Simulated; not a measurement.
# La3Ni2N3B2, PBE with spin-orbit coupling: a self-consistent calculation at fixed positions

Program: an electronic-structure code (development build), plane waves with its own PAW datasets. The cell matches entry 1535288 of the Crystallography Open Database, at 1.030 times its volume per atom.

## Input

Lengths are in Å, energies in eV and positions fractional. Keys for the starting density, mixing and convergence are left out.

```yaml
crystal:
  lattice:
    - [0.0, 3.766197, 0.0]
    - [3.766197, 0.0, 0.0]
    - [1.883099, 1.883099, -10.382415]
  atoms:
    - { symbol: La, position: [0.37054, 0.37054, 0.25892] }
    - { symbol: La, position: [0.62946, 0.62946, 0.74108] }
    - { symbol: Ni, position: [0.25, 0.75, 0.5] }
    - { symbol: Ni, position: [0.75, 0.25, 0.5] }
    - { symbol: "N", position: [0.1242, 0.1242, 0.7516] }
    - { symbol: "N", position: [0.8758, 0.8758, 0.2484] }
    - { symbol: La, position: [0.0, 0.0, 0.0] }
    - { symbol: "N", position: [0.5, 0.5, 0.0] }
    - { symbol: B, position: [0.1937, 0.1937, 0.6126] }
    - { symbol: B, position: [0.8063, 0.8063, 0.3874] }
kpoints:
  mp_grid: { grid: [5, 5, 2], shift: [0.0, 0.0, 0.5] }
magnetization:
  noncollinear: true
  spin_orbit: true
scf:
  occupations: { method: fermi_dirac, width: 0.0239 }
hamiltonian:
  pseudopotentials: { kind: paw_fr }
  xc: pbe
basis:
  ecutwfc: 420
```

## Result

- Free energy: -31920.1260 eV per cell, -3192.0126 eV per atom (its zero depends on the PAW datasets)
- Energy extrapolated to zero smearing: -31920.1166 eV per cell
- Valence electrons: 90
- k-points at the start of the run: 15
- Spin: spinor wavefunctions, with every site's spin moment under 0.01 μB

Electrons near each atom are the smooth valence density's integral over a sphere (radii in Å: La 1.40, Ni 1.38, N 1.02, B 1.15). The spheres may overlap, only waves up to 11 Å⁻¹ are summed, and the values aren't ionic charges.

| Atom | Electrons |
|---|---|
| La 1 | 8.31 |
| La 2 | 8.31 |
| Ni 3 | 17.87 |
| Ni 4 | 17.87 |
| N 5 | 5.02 |
| N 6 | 5.02 |
| La 7 | 8.26 |
| N 8 | 4.69 |
| B 9 | 3.39 |
| B 10 | 3.39 |

Long-wave Fourier components of the smooth valence density, as its integral over the cell times exp(-iG·r), in electrons:

| h k l | d, Å | Re | Im |
|---|---|---|---|
| 0 0 1 | 10.382 | -25.5 | 0.00 |
| 0 0 2 | 5.191 | 21.5 | 0.00 |
| 0 1 0 | 3.706 | 0.77 | 0.00 |
| 0 1 1 | 3.706 | 0.77 | 0.00 |
| 1 0 0 | 3.706 | 0.77 | 0.00 |
| 1 0 1 | 3.706 | 0.77 | 0.00 |
| 0 0 3 | 3.461 | -16.9 | 0.00 |
| 0 1 -1 | 3.308 | 0.30 | 0.00 |
| 1 0 -1 | 3.308 | 0.30 | 0.00 |
| 0 1 2 | 3.308 | 0.29 | 0.00 |
| 1 0 2 | 3.308 | 0.29 | 0.00 |
| 0 1 3 | 2.790 | 2.04 | 0.00 |
| 0 1 -2 | 2.790 | 2.04 | 0.00 |
| 1 0 3 | 2.790 | 2.04 | 0.00 |

This state isn't known to be the ground state.
